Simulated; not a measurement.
# RhMn3NO3ZrCa, r2SCAN: a self-consistent calculation at fixed positions

Program: an electronic-structure code (development build), plane waves with its own PAW datasets. The cell is a stack of two films. It was generated, and needn't be a real material.

## Input

Lengths are in Å, energies in eV and positions fractional. Keys for the starting density, mixing and convergence are left out.

```yaml
crystal:
  lattice:
    - [3.86739, 0.043754, 0.037047]
    - [0.043754, 4.00984, -0.023762]
    - [0.080145, -0.051404, 9.007829]
  atoms:
    - { symbol: Rh, position: [0.315846, 0.962225, 0.123814] }
    - { symbol: Mn, position: [0.339812, 0.486876, 0.332208] }
    - { symbol: Mn, position: [0.815557, 0.997276, 0.33352] }
    - { symbol: Mn, position: [0.895394, 0.49331, 0.110232] }
    - { symbol: "N", position: [0.83659, 0.459348, 0.32886] }
    - { symbol: O, position: [0.94395, 0.064245, 0.594852] }
    - { symbol: O, position: [0.447146, 0.535832, 0.580495] }
    - { symbol: O, position: [0.500575, 0.067604, 0.825015] }
    - { symbol: Zr, position: [0.450418, 0.078184, 0.589872] }
    - { symbol: Ca, position: [0.979159, 0.593001, 0.816221] }
kpoints:
  mp_grid: { grid: [5, 5, 2], shift: [0.0, 0.0, 0.0] }
magnetization:
  spin_polarized: false
scf:
  occupations: { method: fermi_dirac }
  lower_state_search: "off"
hamiltonian:
  pseudopotentials: { kind: paw }
  xc: r2scan
basis:
  ecutwfc: 500
```

## Result

- Free energy: -26235.0706 eV per cell, -2623.5071 eV per atom (its zero depends on the PAW datasets)
- Energy extrapolated to zero smearing: -26234.9119 eV per cell
- Valence electrons: 107
- k-points at the start of the run: 26
- Spin: not polarised

Electrons near each atom are the smooth valence density's integral over a sphere (radii in Å: Rh 1.40, Mn 1.40, N 1.02, O 0.95, Zr 1.40, Ca 1.40). The spheres may overlap, only waves up to 11 Å⁻¹ are summed, and the values aren't ionic charges.

| Atom | Electrons |
|---|---|
| Rh 1 | 16.06 |
| Mn 2 | 14.91 |
| Mn 3 | 14.83 |
| Mn 4 | 14.50 |
| N 5 | 5.02 |
| O 6 | 5.87 |
| O 7 | 5.85 |
| O 8 | 5.58 |
| Zr 9 | 11.09 |
| Ca 10 | 8.33 |

Long-wave Fourier components of the smooth valence density, as its integral over the cell times exp(-iG·r), in electrons:

| h k l | d, Å | Re | Im |
|---|---|---|---|
| 0 0 1 | 9.006 | -6.82 | -23.9 |
| 0 0 2 | 4.503 | -12.2 | -8.30 |
| 0 1 0 | 4.009 | 2.48 | -2.14 |
| 1 0 0 | 3.866 | -1.03 | -1.59 |
| 0 1 -1 | 3.679 | -4.85 | 1.63 |
| 0 1 1 | 3.646 | -2.41 | 11.6 |
| 1 0 1 | 3.577 | 9.77 | -7.09 |
| 1 0 -1 | 3.529 | 9.10 | 2.14 |
| 0 1 -2 | 3.012 | 2.83 | 6.15 |
| 0 0 3 | 3.002 | 3.31 | -3.78 |
| 0 1 2 | 2.977 | 1.55 | -8.96 |
| 1 0 2 | 2.961 | -11.3 | -0.77 |
| 1 0 -2 | 2.907 | 5.69 | -3.51 |
| 1 1 0 | 2.814 | -7.31 | 4.08 |

This state isn't known to be the ground state.
